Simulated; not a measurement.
# B2Os3Lu, a composed functional: a self-consistent calculation at fixed positions

Program: an electronic-structure code (development build), plane waves with its own PAW datasets. The cell is strained, with displaced atoms. It was generated, and needn't be a real material.

## Input

Lengths are in Å, energies in eV and positions fractional. Keys for the starting density, mixing and convergence are left out.

```yaml
crystal:
  lattice:
    - [5.537279, 0.142381, -0.105074]
    - [-2.645334, 4.793473, 0.192256]
    - [-0.059018, 0.090619, 3.165994]
  atoms:
    - { symbol: B, position: [0.328274, 0.659412, 0.986885] }
    - { symbol: B, position: [0.659365, 0.329033, 0.024911] }
    - { symbol: Os, position: [0.496522, 0.987419, 0.536556] }
    - { symbol: Os, position: [0.496397, 0.498117, 0.538328] }
    - { symbol: Os, position: [0.000538, 0.488524, 0.48288] }
    - { symbol: Lu, position: [0.003223, 0.972986, 0.017199] }
kpoints:
  mp_grid: { grid: [2, 2, 4], shift: [0, 0, 0] }
magnetization:
  spin_polarized: false
scf:
  occupations: { method: fermi_dirac }
hamiltonian:
  pseudopotentials: { kind: paw }
  xc: { preset: r2scan0, exx: 0.269 }
basis:
  ecutwfc: 500
```

## Result

The hybrid ran on the mesh above. Its free energy and density were then corrected to a 4×4×6 mesh, by adding the change that an r2SCAN run showed between the two meshes.

- Free energy: -49233.1134 eV per cell, -8205.5189 eV per atom (its zero depends on the PAW datasets)
- Valence electrons: 79
- k-points at the start of the run: 12
- Spin: not polarised

Electrons near each atom are the smooth valence density's integral over a sphere (radii in Å: B 1.15, Os 1.40, Lu 1.40). The spheres may overlap, only waves up to 11 Å⁻¹ are summed, and the values aren't ionic charges.

| Atom | Electrons |
|---|---|
| B 1 | 3.18 |
| B 2 | 3.04 |
| Os 3 | 15.08 |
| Os 4 | 15.15 |
| Os 5 | 15.05 |
| Lu 6 | 22.78 |

Long-wave Fourier components of the smooth valence density, as its integral over the cell times exp(-iG·r), in electrons:

| h k l | d, Å | Re | Im |
|---|---|---|---|
| 1 0 0 | 4.917 | 6.15 | -1.14 |
| 0 1 0 | 4.854 | 5.83 | 3.45 |
| 1 -1 0 | 4.699 | 5.90 | -2.18 |
| 0 0 1 | 3.160 | -7.59 | 1.44 |
| 1 1 0 | 2.859 | 10.1 | 1.48 |
| 2 -1 0 | 2.764 | 9.69 | -3.22 |
| 1 -2 0 | 2.731 | 8.96 | -5.85 |
| 0 1 1 | 2.723 | 22.6 | 1.83 |
| 1 -1 -1 | 2.701 | 23.2 | -3.45 |
| 1 0 -1 | 2.665 | 21.9 | 6.29 |
| 1 0 1 | 2.652 | 22.4 | -6.27 |
| 0 1 -1 | 2.580 | 21.9 | 3.50 |
| 1 -1 1 | 2.550 | 20.9 | -4.62 |
| 2 0 0 | 2.458 | 35.4 | -0.07 |

This state isn't known to be the ground state.
